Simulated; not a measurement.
# AsLa, HSE06 with spin-orbit coupling: a self-consistent calculation at fixed positions

Program: an electronic-structure code (development build), plane waves with its own PAW datasets. The cell is a known structure type with other elements put in, then strained and with its atoms displaced. It was generated, and needn't be a real material.

## Input

Lengths are in Å, energies in eV and positions fractional. Keys for the starting density, mixing and convergence are left out.

```yaml
crystal:
  lattice:
    - [-0.03682, 2.8538, 2.938255]
    - [2.985781, -0.027528, 2.928963]
    - [2.98063, 2.839357, -0.022377]
  atoms:
    - { symbol: As, position: [0.506805, 0.487204, 0.486273] }
    - { symbol: La, position: [0.011305, 0.978343, 0.021894] }
kpoints:
  mp_grid: { grid: [3, 3, 3], shift: [0, 0, 0] }
magnetization:
  noncollinear: true
  spin_orbit: true
scf:
  occupations: { method: cold, width: 0.1834 }
hamiltonian:
  pseudopotentials: { kind: paw_fr }
  xc: hse06
basis:
  ecutwfc: 420
```

## Result

The hybrid ran on the mesh above. Its free energy and density were then corrected to a 5×5×5 mesh, by adding the change that a PBE run showed between the two meshes.

- Free energy: -11112.6386 eV per cell, -5556.3193 eV per atom (its zero depends on the PAW datasets)
- Valence electrons: 26
- k-points at the start of the run: 14
- Spin: spinor wavefunctions, with every site's spin moment under 0.01 μB

Electrons near each atom are the smooth valence density's integral over a sphere (radii in Å: As 1.40, La 1.40). The spheres may overlap, only waves up to 11 Å⁻¹ are summed, and the values aren't ionic charges.

| Atom | Electrons |
|---|---|
| As 1 | 14.39 |
| La 2 | 8.28 |

Long-wave Fourier components of the smooth valence density, as its integral over the cell times exp(-iG·r), in electrons:

| h k l | d, Å | Re | Im |
|---|---|---|---|
| 1 0 0 | 3.410 | -6.13 | 0.12 |
| 0 1 0 | 3.397 | -6.14 | -0.22 |
| 0 0 1 | 3.388 | -6.15 | -1.63 |
| 1 1 1 | 3.355 | -6.07 | -1.71 |
| 0 1 1 | 3.001 | 14.0 | 1.70 |
| 1 1 0 | 2.945 | 13.9 | 0.62 |
| 1 0 1 | 2.860 | 13.3 | -0.28 |
| 1 0 -1 | 2.113 | 9.17 | -0.85 |
| 1 2 1 | 2.091 | 8.94 | 1.61 |
| 1 -1 0 | 2.086 | 8.95 | -1.24 |
| 0 1 -1 | 2.056 | 8.81 | 0.38 |
| 1 1 2 | 2.056 | 8.67 | 1.19 |
| 2 1 1 | 2.047 | 8.75 | 0.37 |
| 1 -1 -1 | 1.810 | -5.29 | 1.27 |

This state isn't known to be the ground state.
